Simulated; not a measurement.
# La4Co4O6Se4, PBE +U: a self-consistent calculation at fixed positions

Program: an electronic-structure code (development build), plane waves with its own PAW datasets. The cell matches entry 4103719 of the Crystallography Open Database, at 0.986 times its volume per atom.

## Input

Lengths are in Å, energies in eV and positions fractional. Keys for the starting density, mixing and convergence are left out.

```yaml
crystal:
  lattice:
    - [-4.03203196, 4.03203196, 18.25466417]
    - [2.01601598, -2.01601598, 9.12733208]
    - [2.01601598, 2.01601598, -9.12733208]
  atoms:
    - { symbol: La, position: [0.341555, 0.68311, 0.0] }
    - { symbol: La, position: [0.841555, 0.68311, 0.0] }
    - { symbol: La, position: [0.158445, 0.31689, 0.0] }
    - { symbol: La, position: [0.658445, 0.31689, 0.0] }
    - { symbol: Co, position: [0.0, 0.5, 0.5] }
    - { symbol: Co, position: [0.5, 0.5, 0.5] }
    - { symbol: Co, position: [0.25, 0.0, 0.5] }
    - { symbol: Co, position: [0.75, 0.0, 0.5] }
    - { symbol: O, position: [0.125, 0.75, 0.5] }
    - { symbol: O, position: [0.625, 0.75, 0.5] }
    - { symbol: O, position: [0.375, 0.25, 0.5] }
    - { symbol: O, position: [0.875, 0.25, 0.5] }
    - { symbol: O, position: [0.25, 0.5, 0.0] }
    - { symbol: O, position: [0.75, 0.5, 0.0] }
    - { symbol: Se, position: [0.047585, 0.09517, 0.0] }
    - { symbol: Se, position: [0.547585, 0.09517, 0.0] }
    - { symbol: Se, position: [0.452415, 0.90483, 0.0] }
    - { symbol: Se, position: [0.952415, 0.90483, 0.0] }
kpoints:
  mp_grid: { grid: [3, 5, 6], shift: [0.5, 0.0, 0.0] }
magnetization:
  spin_polarized: true
scf:
  occupations: { method: methfessel_paxton, width: 0.0186 }
hamiltonian:
  pseudopotentials: { kind: paw }
  xc: pbe
  hubbard:
    projectors: all-electron-ortho-atomic
    sites: [{ species: Co, l: d, u_eff: 5.01 }]
basis:
  ecutwfc: 420
```

## Result

- Free energy: -70798.7963 eV per cell, -3933.2665 eV per atom (its zero depends on the PAW datasets)
- Energy extrapolated to zero smearing: -70798.7963 eV per cell
- Valence electrons: 212
- k-points at the start of the run: 46 (the crystal's symmetry wasn't imposed)
- Spin: collinear

Electrons near each atom are the smooth valence density's integral over a sphere (radii in Å: La 1.40, Co 1.39, O 0.95, Se 1.40). The spheres may overlap, only waves up to 11 Å⁻¹ are summed, and the values aren't ionic charges. The spin moments are the program's own, from other spheres that don't overlap.

| Atom | Electrons | Spin moment, μB |
|---|---|---|
| La 1 | 8.30 | 0.01 |
| La 2 | 8.30 | 0.01 |
| La 3 | 8.30 | 0.01 |
| La 4 | 8.30 | 0.01 |
| Co 5 | 16.38 | -2.43 |
| Co 6 | 16.37 | 2.45 |
| Co 7 | 16.37 | 2.46 |
| Co 8 | 16.37 | 2.46 |
| O 9 | 5.73 | 0.00 |
| O 10 | 5.73 | 0.01 |
| O 11 | 5.73 | 0.01 |
| O 12 | 5.73 | 0.00 |
| O 13 | 5.74 | 0.09 |
| O 14 | 5.74 | 0.09 |
| Se 15 | 15.18 | 0.01 |
| Se 16 | 15.18 | 0.10 |
| Se 17 | 15.18 | 0.10 |
| Se 18 | 15.18 | 0.01 |

Long-wave Fourier components of the smooth valence density, as its integral over the cell times exp(-iG·r), in electrons:

| h k l | d, Å | Re | Im |
|---|---|---|---|
| 2 1 -1 | 9.127 | 50.0 | 0.00 |
| 4 2 -2 | 4.564 | 48.5 | 0.00 |
| 2 0 0 | 3.937 | 22.2 | 0.00 |
| 0 1 0 | 3.937 | 22.2 | 0.00 |
| 2 0 -1 | 3.937 | 22.2 | 0.00 |
| 0 1 -1 | 3.937 | 22.2 | 0.00 |
| 4 1 -1 | 3.361 | -1.54 | 0.00 |
| 2 2 -1 | 3.361 | -1.57 | 0.00 |
| 4 1 -2 | 3.361 | -1.56 | 0.00 |
| 2 2 -2 | 3.361 | -1.54 | 0.00 |
| 6 3 -3 | 3.042 | 14.6 | 0.00 |
| 0 0 1 | 2.851 | -0.38 | 0.00 |
| 2 -1 0 | 2.851 | -0.38 | 0.00 |
| 2 1 0 | 2.721 | -15.9 | 0.00 |

This state isn't known to be the ground state.
